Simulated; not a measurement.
# AgCrSe2, HSE06: a self-consistent calculation at fixed positions

Program: an electronic-structure code (development build), plane waves with its own PAW datasets. The cell is strained, with displaced atoms. It was generated, and needn't be a real material.

## Input

Lengths are in Å, energies in eV and positions fractional. Keys for the starting density, mixing and convergence are left out.

```yaml
crystal:
  lattice:
    - [1.863812, 3.257842, -0.009985]
    - [-1.860471, 3.255913, 0.007761]
    - [-1.89529, 1.082219, 7.062579]
  atoms:
    - { symbol: Ag, position: [0.107138, 0.779493, 0.474273] }
    - { symbol: Cr, position: [0.979628, 0.976103, 0.999952], spin: 3.0 }
    - { symbol: Se, position: [0.21207, 0.475495, 0.793321] }
    - { symbol: Se, position: [0.796921, 0.508225, 0.198534] }
kpoints:
  mp_grid: { grid: [3, 4, 2], shift: [0, 0, 0] }
magnetization:
  spin_polarized: true
scf:
  occupations: { method: gaussian, width: 0.0607 }
hamiltonian:
  pseudopotentials: { kind: paw }
  xc: hse06
basis:
  ecutwfc: 420
```

## Result

The hybrid ran on the mesh above. Its free energy and density were then corrected to a 6×6×3 mesh, by adding the change that a PBE run showed between the two meshes.

- Free energy: -21913.3669 eV per cell, -5478.3417 eV per atom (its zero depends on the PAW datasets)
- Valence electrons: 65
- k-points at the start of the run: 14
- Spin: collinear
- Total spin moment of the cell: about 3.0 μB

Electrons near each atom are the smooth valence density's integral over a sphere (radii in Å: Ag 1.40, Cr 1.40, Se 1.40). The spheres may overlap, only waves up to 11 Å⁻¹ are summed, and the values aren't ionic charges. The spin moments are the program's own, from other spheres that don't overlap.

| Atom | Electrons | Spin moment, μB |
|---|---|---|
| Ag 1 | 18.13 | -0.02 |
| Cr 2 | 13.13 | 2.96 |
| Se 3 | 15.27 | -0.13 |
| Se 4 | 15.19 | -0.09 |

Long-wave Fourier components of the smooth valence density, as its integral over the cell times exp(-iG·r), in electrons:

| h k l | d, Å | Re | Im |
|---|---|---|---|
| 0 0 1 | 7.054 | 4.21 | -2.55 |
| 0 0 2 | 3.527 | 3.68 | 3.42 |
| 1 1 0 | 3.219 | 11.2 | 11.1 |
| 0 1 1 | 3.198 | 4.86 | -12.1 |
| 1 0 0 | 3.193 | 25.9 | -7.14 |
| 1 1 1 | 3.112 | -21.4 | -8.37 |
| 1 0 -1 | 3.101 | -18.0 | 11.8 |
| 0 1 0 | 3.084 | -10.3 | 13.0 |
| 1 1 -1 | 2.774 | 14.5 | -3.88 |
| 0 1 2 | 2.768 | 25.1 | 15.0 |
| 1 0 1 | 2.749 | 18.9 | 6.89 |
| 1 0 -2 | 2.581 | -0.38 | -7.15 |
| 1 1 2 | 2.580 | 9.38 | 11.7 |
| 0 1 -1 | 2.559 | -3.15 | -9.42 |

This state isn't known to be the ground state.
